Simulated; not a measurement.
# Y2Au2S2, PBE with spin-orbit coupling: a self-consistent calculation at fixed positions

Program: an electronic-structure code (development build), plane waves with its own PAW datasets. The cell is a known structure type with other elements put in, at an estimated volume. It was generated, and needn't be a real material.

## Input

Lengths are in Å, energies in eV and positions fractional. Keys for the starting density, mixing and convergence are left out.

```yaml
crystal:
  lattice:
    - [2.970524, 3.699019, 0.0]
    - [2.970524, -3.699019, 0.0]
    - [0.0, 0.0, -6.144612]
  atoms:
    - { symbol: "Y", position: [0.373, 0.627, 0.75] }
    - { symbol: "Y", position: [0.627, 0.373, 0.25] }
    - { symbol: Au, position: [0.0, 0.0, 0.0] }
    - { symbol: Au, position: [0.0, 0.0, 0.5] }
    - { symbol: S, position: [0.792, 0.208, 0.75] }
    - { symbol: S, position: [0.208, 0.792, 0.25] }
kpoints:
  mp_grid: { grid: [4, 4, 3], shift: [0.0, 0.0, 0.5] }
magnetization:
  noncollinear: true
  spin_orbit: true
scf:
  occupations: { method: gaussian, width: 0.0172 }
hamiltonian:
  pseudopotentials: { kind: paw_fr }
  xc: pbe
basis:
  ecutwfc: 420
```

## Result

- Free energy: -35879.3375 eV per cell, -5979.8896 eV per atom (its zero depends on the PAW datasets)
- Energy extrapolated to zero smearing: -35879.3375 eV per cell
- Valence electrons: 72
- k-points at the start of the run: 14
- Spin: spinor wavefunctions, with every site's spin moment under 0.01 μB

Electrons near each atom are the smooth valence density's integral over a sphere (radii in Å: Y 1.40, Au 1.40, S 1.32). The spheres may overlap, only waves up to 11 Å⁻¹ are summed, and the values aren't ionic charges.

| Atom | Electrons |
|---|---|
| Y 1 | 8.76 |
| Y 2 | 8.76 |
| Au 3 | 18.27 |
| Au 4 | 18.27 |
| S 5 | 5.80 |
| S 6 | 5.80 |

Long-wave Fourier components of the smooth valence density, as its integral over the cell times exp(-iG·r), in electrons:

| h k l | d, Å | Re | Im |
|---|---|---|---|
| 0 1 0 | 4.632 | 22.1 | 0.00 |
| 1 0 0 | 4.632 | 22.1 | 0.00 |
| 1 -1 0 | 3.699 | 21.1 | 0.00 |
| 1 0 1 | 3.699 | 2.50 | 0.00 |
| 1 0 -1 | 3.699 | -2.50 | 0.00 |
| 0 1 1 | 3.699 | -2.50 | 0.00 |
| 0 1 -1 | 3.699 | 2.50 | 0.00 |
| 1 -1 1 | 3.169 | -13.6 | 0.00 |
| 1 -1 -1 | 3.169 | 13.6 | 0.00 |
| 0 0 2 | 3.072 | 7.84 | 0.00 |
| 1 1 0 | 2.970 | 38.4 | 0.00 |
| 0 1 2 | 2.560 | 24.8 | 0.00 |
| 0 1 -2 | 2.560 | 24.8 | 0.00 |
| 1 0 2 | 2.560 | 24.8 | 0.00 |

This state isn't known to be the ground state.
